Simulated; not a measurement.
# Nb2I4S4, r2SCAN0: a self-consistent calculation at fixed positions

Program: an electronic-structure code (development build), plane waves with its own PAW datasets. The cell is a known structure type with other elements put in, then strained and with its atoms displaced. It was generated, and needn't be a real material.

## Input

Lengths are in Å, energies in eV and positions fractional. Keys for the starting density, mixing and convergence are left out.

```yaml
crystal:
  lattice:
    - [7.21813, 0.088433, 0.062871]
    - [3.531564, -6.065581, 0.013452]
    - [2.790407, 0.014694, -6.911358]
  atoms:
    - { symbol: Nb, position: [0.112699, 0.743174, 0.041278] }
    - { symbol: Nb, position: [0.872194, 0.254294, 0.996135] }
    - { symbol: I, position: [0.003275, 0.568042, 0.790869] }
    - { symbol: I, position: [0.462823, 0.615924, 0.23523] }
    - { symbol: I, position: [0.036441, 0.408663, 0.193626] }
    - { symbol: I, position: [0.577376, 0.419119, 0.740333] }
    - { symbol: S, position: [0.906125, 0.009596, 0.283163] }
    - { symbol: S, position: [0.139486, 0.005486, 0.642285] }
    - { symbol: S, position: [0.657645, 0.963142, 0.129716] }
    - { symbol: S, position: [0.347902, 0.001378, 0.891493] }
kpoints:
  mp_grid: { grid: [2, 2, 2], shift: [0, 0, 0] }
magnetization:
  spin_polarized: false
scf:
  occupations: { method: fermi_dirac }
hamiltonian:
  pseudopotentials: { kind: paw }
  xc: r2scan0
basis:
  ecutwfc: 500
```

## Result

The hybrid ran on the mesh above. Its free energy and density were then corrected to a 3×3×3 mesh, by adding the change that an r2SCAN run showed between the two meshes.

- Free energy: -42860.3744 eV per cell, -4286.0374 eV per atom (its zero depends on the PAW datasets)
- Valence electrons: 118
- k-points at the start of the run: 8
- Spin: not polarised

Electrons near each atom are the smooth valence density's integral over a sphere (radii in Å: Nb 1.40, I 1.40, S 1.32). The spheres may overlap, only waves up to 11 Å⁻¹ are summed, and the values aren't ionic charges.

| Atom | Electrons |
|---|---|
| Nb 1 | 11.07 |
| Nb 2 | 10.99 |
| I 3 | 15.14 |
| I 4 | 15.07 |
| I 5 | 15.22 |
| I 6 | 15.06 |
| S 7 | 5.32 |
| S 8 | 4.92 |
| S 9 | 5.00 |
| S 10 | 4.97 |

Long-wave Fourier components of the smooth valence density, as the integral over the cell of the density times exp(-iG·r), in electrons:

| h k l | d, Å | Re | Im |
|---|---|---|---|
| 0 0 1 | 6.935 | 34.6 | -3.43 |
| 0 1 0 | 6.108 | -30.7 | 1.32 |
| 1 0 0 | 5.948 | 18.6 | -0.33 |
| 1 1 0 | 5.823 | 15.1 | -6.36 |
| 1 0 1 | 5.468 | 12.1 | -0.66 |
| 1 1 1 | 5.390 | -6.61 | 0.35 |
| 0 1 1 | 4.596 | 1.21 | -3.44 |
| 0 1 -1 | 4.571 | -11.6 | 4.57 |
| 1 0 -1 | 3.933 | 18.2 | 1.13 |
| 1 1 -1 | 3.888 | 4.49 | 0.93 |
| 2 1 1 | 3.580 | 0.10 | 1.51 |
| 1 0 2 | 3.531 | 7.91 | -3.36 |
| 1 -1 0 | 3.522 | -14.5 | 2.96 |
| 1 1 2 | 3.515 | 1.22 | -2.02 |

This state isn't known to be the ground state.
